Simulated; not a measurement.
# B4C4Se, PBE: a self-consistent calculation at fixed positions

Program: an electronic-structure code (development build), plane waves with its own PAW datasets. The cell is a crystal's, with a point defect. It was generated, and needn't be a real material.

## Input

Lengths are in Å, energies in eV and positions fractional. Keys for the starting density, mixing and convergence are left out.

```yaml
crystal:
  lattice:
    - [2.97667, -0.006771, -0.008613]
    - [1.497268, -3.949528, -0.023874]
    - [0.017109, -0.029464, -5.946136]
  atoms:
    - { symbol: B, position: [0.435762, 0.105105, 0.378055] }
    - { symbol: B, position: [0.453621, 0.09802, 0.873199] }
    - { symbol: B, position: [0.552989, 0.900004, 0.127736] }
    - { symbol: B, position: [0.547178, 0.907235, 0.627592] }
    - { symbol: C, position: [0.144098, 0.706428, 0.372528] }
    - { symbol: C, position: [0.144758, 0.718767, 0.868238] }
    - { symbol: C, position: [0.857028, 0.298714, 0.119743] }
    - { symbol: C, position: [0.861833, 0.293393, 0.623346] }
    - { symbol: Se, position: [0.251492, 0.509755, 0.635374] }
kpoints:
  mp_grid: { grid: [6, 5, 3], shift: [0.5, 0.5, 0.5] }
magnetization:
  spin_polarized: false
scf:
  occupations: { method: gaussian, width: 0.0614 }
  lower_state_search: "off"
hamiltonian:
  pseudopotentials: { kind: paw }
  xc: pbe
total_charge: -1
basis:
  ecutwfc: 420
```

## Result

- Free energy: -7054.9140 eV per cell, -783.8793 eV per atom (its zero depends on the PAW datasets)
- Energy extrapolated to zero smearing: -7054.9094 eV per cell
- Valence electrons: 45
- k-points at the start of the run: 45
- Spin: not polarised

Electrons near each atom are the smooth valence density's integral over a sphere (radii in Å: B 1.15, C 1.06, Se 1.40). The spheres may overlap, only waves up to 11 Å⁻¹ are summed, and the values aren't ionic charges.

| Atom | Electrons |
|---|---|
| B 1 | 3.17 |
| B 2 | 3.26 |
| B 3 | 2.94 |
| B 4 | 3.56 |
| C 5 | 3.89 |
| C 6 | 4.14 |
| C 7 | 3.35 |
| C 8 | 4.49 |
| Se 9 | 18.21 |

Long-wave Fourier components of the smooth valence density, as its integral over the cell times exp(-iG·r), in electrons:

| h k l | d, Å | Re | Im |
|---|---|---|---|
| 0 0 1 | 5.946 | -9.42 | 10.8 |
| 0 1 0 | 3.946 | -9.31 | 0.73 |
| 0 1 1 | 3.303 | 7.00 | -8.59 |
| 0 1 -1 | 3.273 | 7.94 | 7.84 |
| 0 0 2 | 2.973 | -1.54 | -10.6 |
| 1 1 0 | 2.789 | 1.10 | 10.1 |
| 1 0 0 | 2.781 | 0.63 | -10.4 |
| 1 1 1 | 2.534 | -7.43 | -5.63 |
| 1 0 1 | 2.521 | 7.11 | 6.30 |
| 1 0 -1 | 2.517 | -7.07 | 6.37 |
| 1 1 -1 | 2.517 | 6.72 | -6.85 |
| 0 1 2 | 2.386 | -3.06 | 8.75 |
| 0 1 -2 | 2.363 | 5.30 | -9.54 |
| 1 1 2 | 2.043 | 3.19 | -1.62 |

This state isn't known to be the ground state.
